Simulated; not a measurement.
# Ga4Ni2Y2, PBE with spin-orbit coupling: a self-consistent calculation at fixed positions

Program: an electronic-structure code (development build), plane waves with its own PAW datasets. The cell is strained, with displaced atoms. It was generated, and needn't be a real material.

## Input

Lengths are in Å, energies in eV and positions fractional. Keys for the starting density, mixing and convergence are left out.

```yaml
crystal:
  lattice:
    - [4.095282, -0.06035, 0.017566]
    - [2.121052, -4.839797, 0.007178]
    - [-0.02815, -0.002114, -6.40007]
  atoms:
    - { symbol: Ga, position: [0.35104, 0.295205, 0.940782] }
    - { symbol: Ga, position: [0.653923, 0.704132, 0.434039] }
    - { symbol: Ga, position: [0.665969, 0.706465, 0.064597] }
    - { symbol: Ga, position: [0.348109, 0.28424, 0.552868] }
    - { symbol: Ni, position: [0.780461, 0.405379, 0.751167] }
    - { symbol: Ni, position: [0.247334, 0.564894, 0.257711] }
    - { symbol: "Y", position: [0.067644, 0.854982, 0.744566] }
    - { symbol: "Y", position: [0.906021, 0.157218, 0.236868] }
kpoints:
  mp_grid: { grid: [5, 4, 3], shift: [0.5, 0.5, 0.0] }
magnetization:
  noncollinear: true
  spin_orbit: true
scf:
  occupations: { method: fermi_dirac }
hamiltonian:
  pseudopotentials: { kind: paw_fr }
  xc: pbe
basis:
  ecutwfc: 420
```

## Result

- Free energy: -34515.7097 eV per cell, -4314.4637 eV per atom (its zero depends on the PAW datasets)
- Energy extrapolated to zero smearing: -34515.6540 eV per cell
- Valence electrons: 110
- k-points at the start of the run: 30
- Spin: spinor wavefunctions, with every site's spin moment under 0.01 μB

Electrons near each atom are the smooth valence density's integral over a sphere (radii in Å: Ga 1.40, Ni 1.38, Y 1.40). The spheres may overlap, only waves up to 11 Å⁻¹ are summed, and the values aren't ionic charges.

| Atom | Electrons |
|---|---|
| Ga 1 | 12.43 |
| Ga 2 | 12.42 |
| Ga 3 | 12.39 |
| Ga 4 | 12.41 |
| Ni 5 | 18.00 |
| Ni 6 | 18.09 |
| Y 7 | 9.06 |
| Y 8 | 9.08 |

Long-wave Fourier components of the smooth valence density, as its integral over the cell times exp(-iG·r), in electrons:

| h k l | d, Å | Re | Im |
|---|---|---|---|
| 0 0 1 | 6.400 | -0.38 | -1.24 |
| 0 1 0 | 4.808 | -30.4 | -3.18 |
| 0 1 1 | 3.846 | 18.4 | 1.64 |
| 0 1 -1 | 3.842 | -17.9 | -2.93 |
| 1 1 0 | 3.808 | -2.86 | 1.00 |
| 1 0 0 | 3.727 | -8.21 | 1.38 |
| 1 1 -1 | 3.284 | -10.5 | -0.90 |
| 1 1 1 | 3.261 | 10.7 | 0.67 |
| 1 0 -1 | 3.232 | 11.5 | -1.44 |
| 1 0 1 | 3.209 | -10.2 | 4.87 |
| 0 0 2 | 3.200 | -12.1 | 0.93 |
| 0 1 2 | 2.665 | 10.3 | -1.62 |
| 0 1 -2 | 2.663 | 11.1 | 3.40 |
| 1 2 0 | 2.561 | 11.9 | -1.93 |

This state isn't known to be the ground state.
